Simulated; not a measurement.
# Nd2Ge2Hg8, PBE: a self-consistent calculation at fixed positions

Program: an electronic-structure code (development build), plane waves with its own PAW datasets. The cell is a known structure type with other elements put in, at an estimated volume. It was generated, and needn't be a real material.

## Input

Lengths are in Å, energies in eV and positions fractional. Keys for the starting density, mixing and convergence are left out.

```yaml
crystal:
  lattice:
    - [-4.688725, 4.688725, 4.113029]
    - [4.688725, -4.688725, 4.113029]
    - [4.688725, 4.688725, -4.113029]
  atoms:
    - { symbol: Nd, position: [0.0, 0.0, 0.0] }
    - { symbol: Nd, position: [0.75, 0.25, 0.5] }
    - { symbol: Ge, position: [0.5, 0.5, 0.0] }
    - { symbol: Ge, position: [0.25, 0.75, 0.5] }
    - { symbol: Hg, position: [0.54, 0.35, 0.19] }
    - { symbol: Hg, position: [0.1, 0.41, 0.31] }
    - { symbol: Hg, position: [0.16, 0.35, 0.81] }
    - { symbol: Hg, position: [0.1, 0.79, 0.69] }
    - { symbol: Hg, position: [0.21, 0.9, 0.31] }
    - { symbol: Hg, position: [0.65, 0.46, 0.81] }
    - { symbol: Hg, position: [0.59, 0.9, 0.69] }
    - { symbol: Hg, position: [0.65, 0.84, 0.19] }
kpoints:
  mp_grid: { grid: [3, 3, 3], shift: [0.5, 0.5, 0.5] }
magnetization:
  spin_polarized: false
scf:
  occupations: { method: fermi_dirac }
  lower_state_search: "off"
hamiltonian:
  pseudopotentials: { kind: paw }
  xc: pbe
basis:
  ecutwfc: 420
```

## Result

- Free energy: -133745.4898 eV per cell, -11145.4575 eV per atom (its zero depends on the PAW datasets)
- Energy extrapolated to zero smearing: -133744.7707 eV per cell
- Valence electrons: 216
- k-points at the start of the run: 6
- Spin: not polarised

Electrons near each atom are the smooth valence density's integral over a sphere (radii in Å: Nd 1.40, Ge 1.40, Hg 1.40). The spheres may overlap, only waves up to 11 Å⁻¹ are summed, and the values aren't ionic charges.

| Atom | Electrons |
|---|---|
| Nd 1 | 11.53 |
| Nd 2 | 11.53 |
| Ge 3 | 14.64 |
| Ge 4 | 14.64 |
| Hg 5 | 18.82 |
| Hg 6 | 18.82 |
| Hg 7 | 18.82 |
| Hg 8 | 18.82 |
| Hg 9 | 18.82 |
| Hg 10 | 18.82 |
| Hg 11 | 18.82 |
| Hg 12 | 18.82 |

Long-wave Fourier components of the smooth valence density, as its integral over the cell times exp(-iG·r), in electrons:

| h k l | d, Å | Re | Im |
|---|---|---|---|
| 0 1 0 | 6.184 | -11.6 | 11.6 |
| 0 1 -1 | 6.184 | -11.6 | -11.6 |
| 1 0 0 | 6.184 | -11.6 | -11.6 |
| 1 0 -1 | 6.184 | -11.6 | 11.6 |
| 1 -1 1 | 4.689 | 60.5 | 0.00 |
| 1 -1 -1 | 4.689 | 60.5 | 0.00 |
| 0 1 1 | 3.736 | -22.3 | -22.3 |
| 0 1 -2 | 3.736 | -22.3 | 22.3 |
| 1 0 1 | 3.736 | -22.3 | 22.3 |
| 1 0 -2 | 3.736 | -22.3 | -22.3 |
| 1 -2 0 | 3.736 | -22.3 | 22.3 |
| 1 -2 1 | 3.736 | -22.3 | -22.3 |
| 2 -1 0 | 3.736 | -22.3 | 22.3 |
| 2 -1 -1 | 3.736 | -22.3 | -22.3 |

This state isn't known to be the ground state.
